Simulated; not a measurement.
# Ti2Se4, PBE +U: a self-consistent calculation at fixed positions

Program: an electronic-structure code (development build), plane waves with its own PAW datasets. The cell is a known structure type with other elements put in, at an estimated volume. It was generated, and needn't be a real material.

## Input

Lengths are in Å, energies in eV and positions fractional. Keys for the starting density, mixing and convergence are left out.

```yaml
crystal:
  lattice:
    - [0.0, 6.271418, 0.0]
    - [3.620808, 0.0, 0.0]
    - [0.0, 0.0, 5.830726]
  atoms:
    - { symbol: Ti, position: [0.0, 0.0, 0.0], spin: 1.0 }
    - { symbol: Ti, position: [0.5, 0.5, 0.0], spin: 1.0 }
    - { symbol: Se, position: [0.33335, 0.99995, 0.25] }
    - { symbol: Se, position: [0.83335, 0.49995, 0.25] }
    - { symbol: Se, position: [0.16665, 0.50005, 0.75] }
    - { symbol: Se, position: [0.66665, 5.0e-05, 0.75] }
kpoints:
  mp_grid: { grid: [3, 5, 3], shift: [0.0, 0.0, 0.5] }
magnetization:
  spin_polarized: true
scf:
  occupations: { method: methfessel_paxton, width: 0.1739 }
hamiltonian:
  pseudopotentials: { kind: paw }
  xc: pbe
  hubbard:
    sites: [{ species: Ti, l: d, u_eff: 3.62 }]
    projectors: all-electron-ortho-atomic
basis:
  ecutwfc: 420
```

## Result

- Free energy: -26875.6827 eV per cell, -4479.2805 eV per atom (its zero depends on the PAW datasets)
- Energy extrapolated to zero smearing: -26875.6848 eV per cell
- Valence electrons: 88
- k-points at the start of the run: 23 (the crystal's symmetry wasn't imposed)
- Spin: collinear, with every site's spin moment under 0.01 μB

Electrons near each atom are the smooth valence density's integral over a sphere (radii in Å: Ti 1.40, Se 1.40). The spheres may overlap, only waves up to 11 Å⁻¹ are summed, and the values aren't ionic charges.

| Atom | Electrons |
|---|---|
| Ti 1 | 10.92 |
| Ti 2 | 10.92 |
| Se 3 | 15.08 |
| Se 4 | 15.08 |
| Se 5 | 15.08 |
| Se 6 | 15.08 |

Long-wave Fourier components of the smooth valence density, as its integral over the cell times exp(-iG·r), in electrons:

| h k l | d, Å | Re | Im |
|---|---|---|---|
| 0 0 1 | 5.831 | 20.2 | 0.00 |
| 1 1 0 | 3.136 | -7.61 | 0.00 |
| 1 -1 0 | 3.136 | -7.63 | 0.00 |
| 2 0 0 | 3.136 | -7.61 | 0.00 |
| 0 0 2 | 2.915 | -28.7 | 0.00 |
| 1 1 1 | 2.762 | -22.4 | 0.00 |
| 1 1 -1 | 2.762 | 49.0 | 0.00 |
| 1 -1 1 | 2.762 | -22.4 | 0.00 |
| 1 -1 -1 | 2.762 | 49.0 | 0.00 |
| 2 0 1 | 2.762 | 49.0 | 0.00 |
| 2 0 -1 | 2.762 | -22.4 | 0.00 |
| 1 1 2 | 2.135 | 26.7 | 0.00 |
| 1 1 -2 | 2.135 | 27.1 | 0.00 |
| 1 -1 2 | 2.135 | 26.8 | 0.00 |

This state isn't known to be the ground state.
